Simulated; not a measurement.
# Ta8Al2C6, r2SCAN: a self-consistent calculation at fixed positions

Program: an electronic-structure code (development build), plane waves with its own PAW datasets. The cell matches entry 4307746 of the Crystallography Open Database, at 1.024 times its volume per atom.

## Input

Lengths are in Å, energies in eV and positions fractional. Keys for the starting density, mixing and convergence are left out.

```yaml
crystal:
  lattice:
    - [1.568513, 2.716743, 0.0]
    - [-1.568513, 2.716743, 0.0]
    - [0.0, 0.0, 24.302548]
  atoms:
    - { symbol: Ta, position: [0.3333, 0.3334, 0.0548] }
    - { symbol: Ta, position: [0.6666, 0.6667, 0.5548] }
    - { symbol: Ta, position: [0.3333, 0.3334, 0.4452] }
    - { symbol: Ta, position: [0.6667, 0.6667, 0.9452] }
    - { symbol: Ta, position: [0.0, 0.0, 0.15801] }
    - { symbol: Ta, position: [0.0, 0.0, 0.65801] }
    - { symbol: Ta, position: [0.0, 0.0, 0.34199] }
    - { symbol: Ta, position: [0.0, 0.0, 0.84199] }
    - { symbol: Al, position: [0.3333, 0.3334, 0.25] }
    - { symbol: Al, position: [0.6666, 0.6667, 0.75] }
    - { symbol: C, position: [0.6667, 0.6666, 0.1079] }
    - { symbol: C, position: [0.3334, 0.3333, 0.6079] }
    - { symbol: C, position: [0.6667, 0.6666, 0.3921] }
    - { symbol: C, position: [0.3333, 0.3333, 0.8921] }
    - { symbol: C, position: [0.0, 0.0, 0.0] }
    - { symbol: C, position: [0.0, 0.0, 0.5] }
kpoints:
  mp_grid: { grid: [7, 7, 1], shift: [0.0, 0.0, 0.5] }
magnetization:
  spin_polarized: false
scf:
  occupations: { method: fermi_dirac }
  lower_state_search: "off"
hamiltonian:
  pseudopotentials: { kind: paw }
  xc: r2scan
basis:
  ecutwfc: 500
```

## Result

- Free energy: -82155.9609 eV per cell, -5134.7476 eV per atom (its zero depends on the PAW datasets)
- Energy extrapolated to zero smearing: -82155.8627 eV per cell
- Valence electrons: 134
- k-points at the start of the run: 25
- Spin: not polarised

Electrons near each atom are the smooth valence density's integral over a sphere (radii in Å: Ta 1.40, Al 1.40, C 1.06). The spheres may overlap, only waves up to 11 Å⁻¹ are summed, and the values aren't ionic charges.

| Atom | Electrons |
|---|---|
| Ta 1 | 11.56 |
| Ta 2 | 11.56 |
| Ta 3 | 11.56 |
| Ta 4 | 11.56 |
| Ta 5 | 11.43 |
| Ta 6 | 11.43 |
| Ta 7 | 11.43 |
| Ta 8 | 11.43 |
| Al 9 | 2.14 |
| Al 10 | 2.14 |
| C 11 | 4.14 |
| C 12 | 4.14 |
| C 13 | 4.14 |
| C 14 | 4.14 |
| C 15 | 4.07 |
| C 16 | 4.07 |

Long-wave Fourier components of the smooth valence density, as its integral over the cell times exp(-iG·r), in electrons:

| h k l | d, Å | Re | Im |
|---|---|---|---|
| 0 0 2 | 12.151 | 23.8 | 0.00 |
| 0 0 4 | 6.076 | -22.6 | 0.00 |
| 0 0 6 | 4.050 | 12.9 | 0.00 |
| 0 0 8 | 3.038 | -14.7 | 0.00 |
| 0 1 0 | 2.717 | 11.2 | 0.00 |
| 1 0 0 | 2.717 | 11.3 | 0.00 |
| 1 1 0 | 2.717 | 11.3 | 0.00 |
| 0 1 1 | 2.700 | -2.58 | 0.00 |
| 0 1 -1 | 2.700 | 2.58 | 0.00 |
| 1 0 1 | 2.700 | -2.58 | 0.00 |
| 1 0 -1 | 2.700 | 2.58 | 0.00 |
| 1 1 1 | 2.700 | 2.58 | 0.00 |
| 1 1 -1 | 2.700 | -2.58 | 0.00 |
| 0 1 2 | 2.651 | -14.0 | 0.00 |

This state isn't known to be the ground state.
